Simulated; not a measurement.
# SbN2Th2, a composed functional: a self-consistent calculation at fixed positions

Program: an electronic-structure code (development build), plane waves with its own PAW datasets. The cell is a known structure type with other elements put in, then strained and with its atoms displaced. It was generated, and needn't be a real material.

## Input

Lengths are in Å, energies in eV and positions fractional. Keys for the starting density, mixing and convergence are left out.

```yaml
crystal:
  lattice:
    - [-0.0008, 4.00752, -0.083583]
    - [4.059486, -0.0008, 0.062423]
    - [1.925024, 2.143041, -7.256432]
  atoms:
    - { symbol: Sb, position: [0.994025, 0.023236, 0.980595] }
    - { symbol: "N", position: [0.22584, 0.715247, 0.524652] }
    - { symbol: "N", position: [0.765044, 0.240156, 0.493972] }
    - { symbol: Th, position: [0.324049, 0.346608, 0.292801] }
    - { symbol: Th, position: [0.686501, 0.629193, 0.704723] }
kpoints:
  mp_grid: { grid: [3, 3, 2], shift: [0, 0, 0] }
magnetization:
  spin_polarized: false
scf:
  occupations: { method: fermi_dirac }
hamiltonian:
  pseudopotentials: { kind: paw }
  xc: { exchange: pbesol, correlation: pbesol, exx: { coeff: 0.188 } }
basis:
  ecutwfc: 420
```

## Result

The hybrid ran on the mesh above. Its free energy and density were then corrected to a 5×5×3 mesh, by adding the change that a PBEsol run showed between the two meshes.

- Free energy: -33375.3780 eV per cell, -6675.0756 eV per atom (its zero depends on the PAW datasets)
- Valence electrons: 49
- k-points at the start of the run: 10
- Spin: not polarised

Electrons near each atom are the smooth valence density's integral over a sphere (radii in Å: Sb 1.40, N 1.02, Th 1.40). The spheres may overlap, only waves up to 11 Å⁻¹ are summed, and the values aren't ionic charges.

| Atom | Electrons |
|---|---|
| Sb 1 | 13.13 |
| N 2 | 4.81 |
| N 3 | 4.77 |
| Th 4 | 8.44 |
| Th 5 | 8.58 |

Long-wave Fourier components of the smooth valence density, as its integral over the cell times exp(-iG·r), in electrons:

| h k l | d, Å | Re | Im |
|---|---|---|---|
| 0 0 1 | 7.239 | -1.48 | 2.21 |
| 0 1 0 | 3.938 | 2.64 | -2.21 |
| 1 0 1 | 3.901 | 1.64 | 1.93 |
| 0 1 1 | 3.878 | 3.97 | -0.87 |
| 1 0 0 | 3.821 | 7.03 | 0.65 |
| 0 0 2 | 3.619 | 8.89 | 1.39 |
| 0 1 -1 | 3.152 | 17.9 | -1.64 |
| 1 0 2 | 3.145 | 15.3 | 2.46 |
| 0 1 2 | 3.061 | 17.2 | 1.55 |
| 1 0 -1 | 3.023 | 14.9 | -1.17 |
| 1 1 1 | 2.851 | 8.63 | -0.28 |
| 1 -1 0 | 2.850 | 8.31 | 1.57 |
| 1 -1 1 | 2.698 | 13.8 | 1.37 |
| 1 1 2 | 2.660 | 13.5 | 1.38 |

This state isn't known to be the ground state.
